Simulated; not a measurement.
# Ni2, PBE: a self-consistent calculation at fixed positions

Program: an electronic-structure code (development build), plane waves with its own PAW datasets. The cell is a known structure type with other elements put in, at an estimated volume. It was generated, and needn't be a real material.

## Input

Lengths are in Å, energies in eV and positions fractional. Keys for the starting density, mixing and convergence are left out.

```yaml
crystal:
  lattice:
    - [2.51156377, 0.0, 0.0]
    - [-1.25578188, 2.17507803, 0.0]
    - [0.0, 0.0, 4.0687333]
  atoms:
    - { symbol: Ni, position: [0.333333333, 0.666666667, 0.25], spin: 2.0, spin_axis: [0.0, 0.0, 1.0] }
    - { symbol: Ni, position: [0.666666667, 0.333333333, 0.75], spin: 2.0, spin_axis: [0.98131, 0.0, -0.19243] }
kpoints:
  mp_grid: { grid: [8, 8, 5], shift: [0.0, 0.0, 0.0] }
magnetization:
  noncollinear: true
  spin_orbit: false
scf:
  occupations: { method: fermi_dirac }
hamiltonian:
  pseudopotentials: { kind: paw }
  xc: pbe
basis:
  ecutwfc: 420
```

## Result

The moments were held by a constraint that the input above leaves out: spin_locking {"lock_directions": true}.

- Free energy: -11679.3746 eV per cell, -5839.6873 eV per atom (its zero depends on the PAW datasets)
- Energy extrapolated to zero smearing: -11679.2884 eV per cell
- Valence electrons: 36
- k-points at the start of the run: 30
- Spin: spinor wavefunctions
- Total spin moment of the cell: about (0.4, 0.0, 0.3) μB

Electrons near each atom are the smooth valence density's integral over a sphere (radii in Å: Ni 1.38). The spheres may overlap, only waves up to 11 Å⁻¹ are summed, and the values aren't ionic charges. The spin moments are the program's own, under a smooth weight round each atom that overlaps its neighbours', so an atom can show some of a neighbour's spin and they needn't add up to the total.

| Atom | Electrons | Spin moment (x, y, z), μB |
|---|---|---|
| Ni 1 | 17.97 | 0.00, 0.00, 0.43 |
| Ni 2 | 17.97 | 0.42, 0.00, -0.09 |

Long-wave Fourier components of the smooth valence density, as its integral over the cell times exp(-iG·r), in electrons:

| h k l | d, Å | Re | Im |
|---|---|---|---|
| 0 1 0 | 2.175 | -11.2 | 0.00 |
| 1 0 0 | 2.175 | -11.2 | 0.00 |
| 1 -1 0 | 2.175 | -11.2 | 0.00 |
| 0 0 2 | 2.034 | -21.2 | 0.00 |
| 0 1 1 | 1.918 | 17.4 | 0.00 |
| 0 1 -1 | 1.918 | -17.4 | 0.00 |
| 1 0 1 | 1.918 | -17.4 | 0.00 |
| 1 0 -1 | 1.918 | 17.4 | 0.00 |
| 1 -1 1 | 1.918 | 17.4 | 0.00 |
| 1 -1 -1 | 1.918 | -17.4 | 0.00 |
| 0 1 2 | 1.486 | 7.74 | 0.00 |
| 0 1 -2 | 1.486 | 7.74 | 0.00 |
| 1 0 2 | 1.486 | 7.74 | 0.00 |
| 1 0 -2 | 1.486 | 7.74 | 0.00 |
